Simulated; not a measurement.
# Bi2Au2Cs4, r2SCAN: a self-consistent calculation at fixed positions

Program: an electronic-structure code (development build), plane waves with its own PAW datasets. The cell is a known structure type with other elements put in, at an estimated volume. It was generated, and needn't be a real material.

## Input

Lengths are in Å, energies in eV and positions fractional. Keys for the starting density, mixing and convergence are left out.

```yaml
crystal:
  lattice:
    - [5.449534, 4.324535, 0.0]
    - [5.449534, -4.324535, 0.0]
    - [0.0, 0.0, -6.533248]
  atoms:
    - { symbol: Bi, position: [0.2302, 0.7698, 0.75] }
    - { symbol: Bi, position: [0.7698, 0.2302, 0.25] }
    - { symbol: Au, position: [0.496, 0.496, 0.0] }
    - { symbol: Au, position: [0.504, 0.504, 0.5] }
    - { symbol: Cs, position: [0.678, 0.976, 0.737] }
    - { symbol: Cs, position: [0.322, 0.024, 0.237] }
    - { symbol: Cs, position: [0.976, 0.678, 0.263] }
    - { symbol: Cs, position: [0.024, 0.322, 0.763] }
kpoints:
  mp_grid: { grid: [3, 3, 3], shift: [0.0, 0.0, 0.0] }
magnetization:
  spin_polarized: false
scf:
  occupations: { method: fermi_dirac }
  lower_state_search: "off"
hamiltonian:
  pseudopotentials: { kind: paw }
  xc: r2scan
basis:
  ecutwfc: 500
```

## Result

- Free energy: -73896.5501 eV per cell, -9237.0688 eV per atom (its zero depends on the PAW datasets)
- Energy extrapolated to zero smearing: -73896.5493 eV per cell
- Valence electrons: 104
- k-points at the start of the run: 8
- Spin: not polarised

Electrons near each atom are the smooth valence density's integral over a sphere (radii in Å: Bi 1.40, Au 1.40, Cs 1.40). The spheres may overlap, only waves up to 11 Å⁻¹ are summed, and the values aren't ionic charges.

| Atom | Electrons |
|---|---|
| Bi 1 | 12.98 |
| Bi 2 | 12.98 |
| Au 3 | 17.78 |
| Au 4 | 17.78 |
| Cs 5 | 6.71 |
| Cs 6 | 6.71 |
| Cs 7 | 6.71 |
| Cs 8 | 6.71 |

Long-wave Fourier components of the smooth valence density, as its integral over the cell times exp(-iG·r), in electrons:

| h k l | d, Å | Re | Im |
|---|---|---|---|
| 0 1 0 | 6.775 | -23.5 | 0.00 |
| 1 0 0 | 6.775 | -23.5 | 0.00 |
| 1 1 0 | 5.449 | 43.2 | 0.00 |
| 0 1 1 | 4.703 | -14.5 | -1.73 |
| 0 1 -1 | 4.703 | 14.5 | -1.73 |
| 1 0 1 | 4.703 | 14.5 | -1.73 |
| 1 0 -1 | 4.703 | -14.5 | -1.73 |
| 1 -1 0 | 4.324 | 2.63 | 0.00 |
| 1 1 1 | 4.185 | 0.00 | 0.16 |
| 1 1 -1 | 4.185 | 0.00 | 0.16 |
| 1 -1 1 | 3.606 | -10.7 | 0.00 |
| 1 -1 -1 | 3.606 | 10.7 | 0.00 |
| 0 2 0 | 3.388 | 11.1 | 0.00 |
| 2 0 0 | 3.388 | 11.1 | 0.00 |

This state isn't known to be the ground state.
